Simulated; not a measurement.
# WB2, a composed functional: a self-consistent calculation at fixed positions

Program: an electronic-structure code (development build), plane waves with its own PAW datasets. The cell is strained, with displaced atoms. It was generated, and needn't be a real material.

## Input

Lengths are in Å, energies in eV and positions fractional. Keys for the starting density, mixing and convergence are left out.

```yaml
crystal:
  lattice:
    - [3.043808, -0.013984, -0.028378]
    - [-1.534015, 2.642218, 0.018058]
    - [-0.02866, 0.004512, 3.035355]
  atoms:
    - { symbol: W, position: [0.95404, 0.949442, 0.05131] }
    - { symbol: B, position: [0.2929, 0.606054, 0.511095] }
    - { symbol: B, position: [0.625783, 0.350724, 0.517194] }
kpoints:
  mp_grid: { grid: [7, 7, 6], shift: [0.0, 0.5, 0.5] }
magnetization:
  spin_polarized: false
scf:
  occupations: { method: methfessel_paxton, width: 0.0294 }
  lower_state_search: "off"
hamiltonian:
  pseudopotentials: { kind: paw }
  xc: { exchange: { rpw86: 0.18, slater: 0.82 }, correlation: lda }
basis:
  ecutwfc: 420
```

## Result

- Free energy: -10507.9203 eV per cell, -3502.6401 eV per atom (its zero depends on the PAW datasets)
- Energy extrapolated to zero smearing: -10507.9203 eV per cell
- Valence electrons: 20
- k-points at the start of the run: 147
- Spin: not polarised

Electrons near each atom are the smooth valence density's integral over a sphere (radii in Å: W 1.40, B 1.15). The spheres may overlap, only waves up to 11 Å⁻¹ are summed, and the values aren't ionic charges.

| Atom | Electrons |
|---|---|
| W 1 | 13.22 |
| B 2 | 3.81 |
| B 3 | 3.85 |

Long-wave Fourier components of the smooth valence density, as its integral over the cell times exp(-iG·r), in electrons:

| h k l | d, Å | Re | Im |
|---|---|---|---|
| 0 0 1 | 3.035 | 4.20 | -2.17 |
| 1 -1 0 | 2.646 | 5.72 | -0.28 |
| 0 1 0 | 2.635 | 4.30 | 1.77 |
| 1 0 0 | 2.625 | 4.84 | 1.49 |
| 1 -1 -1 | 2.012 | 4.01 | 1.20 |
| 1 0 -1 | 2.000 | 3.78 | 2.45 |
| 0 1 1 | 1.993 | 4.75 | 0.02 |
| 0 1 -1 | 1.987 | 3.89 | 2.48 |
| 1 -1 1 | 1.977 | 3.81 | -1.29 |
| 1 0 1 | 1.971 | 4.31 | -0.04 |
| 1 -2 0 | 1.528 | 1.91 | -0.61 |
| 2 -1 0 | 1.522 | 1.90 | 0.53 |
| 0 0 2 | 1.518 | 1.70 | -1.09 |
| 1 1 0 | 1.516 | 1.70 | 1.10 |

This state isn't known to be the ground state.
